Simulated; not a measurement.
# Ga4Zr8, PBE: a self-consistent calculation at fixed positions

Program: an electronic-structure code (development build), plane waves with its own PAW datasets. The cell is disordered. It was generated, and needn't be a real material.

## Input

Lengths are in Å, energies in eV and positions fractional. Keys for the starting density, mixing and convergence are left out.

```yaml
crystal:
  lattice:
    - [5.823961, 0.474632, 0.372138]
    - [-0.463051, 6.049061, 1.148377]
    - [0.359405, 0.543861, 7.69978]
  atoms:
    - { symbol: Ga, position: [0.39225, 0.561055, 0.5981] }
    - { symbol: Ga, position: [0.778025, 0.447801, 0.084112] }
    - { symbol: Ga, position: [0.585841, 0.142176, 0.922731] }
    - { symbol: Ga, position: [0.830568, 0.018343, 0.269585] }
    - { symbol: Zr, position: [0.80548, 0.528556, 0.727831] }
    - { symbol: Zr, position: [0.126943, 0.927042, 0.594733] }
    - { symbol: Zr, position: [0.22294, 0.549032, 0.944583] }
    - { symbol: Zr, position: [0.957068, 0.377704, 0.395887] }
    - { symbol: Zr, position: [0.090185, 0.074701, 0.944317] }
    - { symbol: Zr, position: [0.484524, 0.749283, 0.185616] }
    - { symbol: Zr, position: [0.622481, 0.011819, 0.609444] }
    - { symbol: Zr, position: [0.405454, 0.203904, 0.258843] }
kpoints:
  mp_grid: { grid: [3, 3, 3], shift: [0.5, 0.5, 0.0] }
magnetization:
  spin_polarized: false
scf:
  occupations: { method: fermi_dirac }
  lower_state_search: "off"
hamiltonian:
  pseudopotentials: { kind: paw }
  xc: pbe
basis:
  ecutwfc: 420
```

## Result

- Free energy: -48601.8205 eV per cell, -4050.1517 eV per atom (its zero depends on the PAW datasets)
- Energy extrapolated to zero smearing: -48601.6061 eV per cell
- Valence electrons: 148
- k-points at the start of the run: 14
- Spin: not polarised

Electrons near each atom are the smooth valence density's integral over a sphere (radii in Å: Ga 1.40, Zr 1.40). The spheres may overlap, only waves up to 11 Å⁻¹ are summed, and the values aren't ionic charges.

| Atom | Electrons |
|---|---|
| Ga 1 | 12.04 |
| Ga 2 | 12.39 |
| Ga 3 | 12.24 |
| Ga 4 | 12.23 |
| Zr 5 | 10.12 |
| Zr 6 | 10.18 |
| Zr 7 | 10.07 |
| Zr 8 | 10.06 |
| Zr 9 | 9.96 |
| Zr 10 | 9.98 |
| Zr 11 | 10.10 |
| Zr 12 | 10.17 |

Long-wave Fourier components of the smooth valence density, as its integral over the cell times exp(-iG·r), in electrons:

| h k l | d, Å | Re | Im |
|---|---|---|---|
| 0 0 1 | 7.431 | 6.46 | -1.86 |
| 0 1 0 | 5.977 | 1.10 | -12.4 |
| 1 0 0 | 5.816 | -6.73 | 10.7 |
| 0 1 1 | 5.359 | -13.0 | -15.2 |
| 1 0 1 | 4.859 | 5.76 | 3.66 |
| 1 0 -1 | 4.344 | -10.4 | 4.49 |
| 1 -1 0 | 4.195 | -12.1 | 6.17 |
| 0 1 -1 | 4.174 | 4.47 | -3.48 |
| 1 1 0 | 4.142 | 10.3 | -0.65 |
| 1 1 1 | 4.089 | -7.44 | 3.04 |
| 1 -1 -1 | 3.808 | -15.6 | -7.22 |
| 0 0 2 | 3.716 | 2.06 | -11.6 |
| 0 1 2 | 3.584 | 14.6 | 4.61 |
| 1 -1 1 | 3.516 | 2.60 | -12.9 |

This state isn't known to be the ground state.
